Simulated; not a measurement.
# Cl4Be2, PBE: a self-consistent calculation at fixed positions

Program: an electronic-structure code (development build), plane waves with its own PAW datasets. The cell is disordered. It was generated, and needn't be a real material.

## Input

Lengths are in Å, energies in eV and positions fractional. Keys for the starting density, mixing and convergence are left out.

```yaml
crystal:
  lattice:
    - [5.637618, -1.431671, -0.113166]
    - [-0.493745, 4.930737, 0.016233]
    - [0.535098, -0.247185, 5.314722]
  atoms:
    - { symbol: Cl, position: [0.697701, 0.181014, 0.88015] }
    - { symbol: Cl, position: [0.146661, 0.85307, 0.036464] }
    - { symbol: Cl, position: [0.945413, 0.68117, 0.565188] }
    - { symbol: Cl, position: [0.443286, 0.573923, 0.768008] }
    - { symbol: Be, position: [0.904545, 0.157815, 0.338365] }
    - { symbol: Be, position: [0.415092, 0.101028, 0.448479] }
kpoints:
  mp_grid: { grid: [4, 4, 4], shift: [0.0, 0.5, 0.0] }
magnetization:
  spin_polarized: false
scf:
  occupations: { method: fermi_dirac }
  lower_state_search: "off"
hamiltonian:
  pseudopotentials: { kind: paw }
  xc: pbe
basis:
  ecutwfc: 420
```

## Result

- Free energy: -4500.2577 eV per cell, -750.0430 eV per atom (its zero depends on the PAW datasets)
- Energy extrapolated to zero smearing: -4500.1883 eV per cell
- Valence electrons: 32
- k-points at the start of the run: 32
- Spin: not polarised

Electrons near each atom are the smooth valence density's integral over a sphere (radii in Å: Cl 1.28, Be 1.31). The spheres may overlap, only waves up to 11 Å⁻¹ are summed, and the values aren't ionic charges.

| Atom | Electrons |
|---|---|
| Cl 1 | 6.04 |
| Cl 2 | 6.04 |
| Cl 3 | 6.05 |
| Cl 4 | 6.03 |
| Be 5 | 0.88 |
| Be 6 | 0.87 |

Long-wave Fourier components of the smooth valence density, as its integral over the cell times exp(-iG·r), in electrons:

| h k l | d, Å | Re | Im |
|---|---|---|---|
| 1 0 0 | 5.452 | 1.56 | 0.88 |
| 0 0 1 | 5.325 | 3.61 | 9.23 |
| 0 1 0 | 4.656 | -0.34 | 5.33 |
| 1 -1 0 | 4.340 | -3.69 | -5.60 |
| 1 0 1 | 3.962 | -5.24 | -6.54 |
| 1 0 -1 | 3.673 | 0.03 | 2.45 |
| 0 1 -1 | 3.547 | 4.86 | 1.83 |
| 1 -1 1 | 3.509 | -5.71 | 0.97 |
| 0 1 1 | 3.464 | 4.13 | -6.55 |
| 1 -1 -1 | 3.236 | -0.63 | 0.39 |
| 1 1 0 | 3.065 | 7.26 | 4.62 |
| 2 -1 0 | 2.802 | -2.82 | -9.81 |
| 2 0 0 | 2.726 | 1.47 | -0.51 |
| 1 1 1 | 2.688 | 4.58 | 2.10 |

This state isn't known to be the ground state.
